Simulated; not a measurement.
# Ag6Se4Rb2, revPBE: a self-consistent calculation at fixed positions

Program: an electronic-structure code (development build), plane waves with its own PAW datasets. The cell is a known structure type with other elements put in, at an estimated volume, with no exact symmetry. It was generated, and needn't be a real material.

## Input

Lengths are in Å, energies in eV and positions fractional. Keys for the starting density, mixing and convergence are left out.

```yaml
crystal:
  lattice:
    - [0.04719219, 4.45216017, -0.00226655]
    - [8.18572548, -2.13691083, -0.06075489]
    - [3.5993696, 0.04260473, -7.82305938]
  atoms:
    - { symbol: Ag, position: [0.069321, 0.102142, 0.608009] }
    - { symbol: Ag, position: [0.955792, 0.889164, 0.395546] }
    - { symbol: Se, position: [0.517169, 0.057196, 0.777092] }
    - { symbol: Se, position: [0.481673, 0.945998, 0.22845] }
    - { symbol: Ag, position: [0.594074, 0.181265, 0.362478] }
    - { symbol: Ag, position: [0.393753, 0.81932, 0.631143] }
    - { symbol: Ag, position: [0.68895, 0.384821, 0.557276] }
    - { symbol: Ag, position: [0.285295, 0.614226, 0.433912] }
    - { symbol: Se, position: [0.180802, 0.394358, 0.304857] }
    - { symbol: Se, position: [0.80186, 0.597691, 0.702496] }
    - { symbol: Rb, position: [0.165213, 0.275885, 0.9625] }
    - { symbol: Rb, position: [0.871709, 0.734099, 0.04865] }
kpoints:
  mp_grid: { grid: [4, 3, 3], shift: [0.5, 0.5, 0.0] }
magnetization:
  spin_polarized: false
scf:
  occupations: { method: fermi_dirac }
  lower_state_search: "off"
hamiltonian:
  pseudopotentials: { kind: paw }
  xc: revpbe
basis:
  ecutwfc: 420
```

## Result

- Free energy: -74019.5731 eV per cell, -6168.2978 eV per atom (its zero depends on the PAW datasets)
- Energy extrapolated to zero smearing: -74019.5704 eV per cell
- Valence electrons: 196
- k-points at the start of the run: 18
- Spin: not polarised

Electrons near each atom are the smooth valence density's integral over a sphere (radii in Å: Ag 1.40, Se 1.40, Rb 1.40). The spheres may overlap, only waves up to 11 Å⁻¹ are summed, and the values aren't ionic charges.

| Atom | Electrons |
|---|---|
| Ag 1 | 18.13 |
| Ag 2 | 18.14 |
| Se 3 | 15.12 |
| Se 4 | 15.13 |
| Ag 5 | 18.07 |
| Ag 6 | 18.05 |
| Ag 7 | 18.15 |
| Ag 8 | 18.17 |
| Se 9 | 15.08 |
| Se 10 | 15.04 |
| Rb 11 | 7.47 |
| Rb 12 | 7.47 |

Long-wave Fourier components of the smooth valence density, as its integral over the cell times exp(-iG·r), in electrons:

| h k l | d, Å | Re | Im |
|---|---|---|---|
| 0 0 1 | 7.796 | -74.3 | -1.43 |
| 0 1 0 | 7.431 | 18.1 | -0.17 |
| 0 1 1 | 7.089 | -1.44 | -0.27 |
| 0 1 -1 | 4.507 | 7.06 | -0.84 |
| 1 0 0 | 4.287 | -14.5 | -4.36 |
| 0 1 2 | 4.280 | -7.18 | -0.95 |
| 1 -1 0 | 4.242 | -20.5 | -6.00 |
| 0 2 1 | 4.097 | 22.5 | 0.95 |
| 1 0 1 | 3.969 | -12.2 | 0.76 |
| 1 -1 -1 | 3.930 | -12.8 | 0.08 |
| 0 0 2 | 3.898 | -10.4 | 1.98 |
| 0 2 0 | 3.716 | 7.66 | 1.07 |
| 1 0 -1 | 3.575 | 15.0 | 3.93 |
| 1 -1 1 | 3.551 | 27.2 | 5.12 |

This state isn't known to be the ground state.
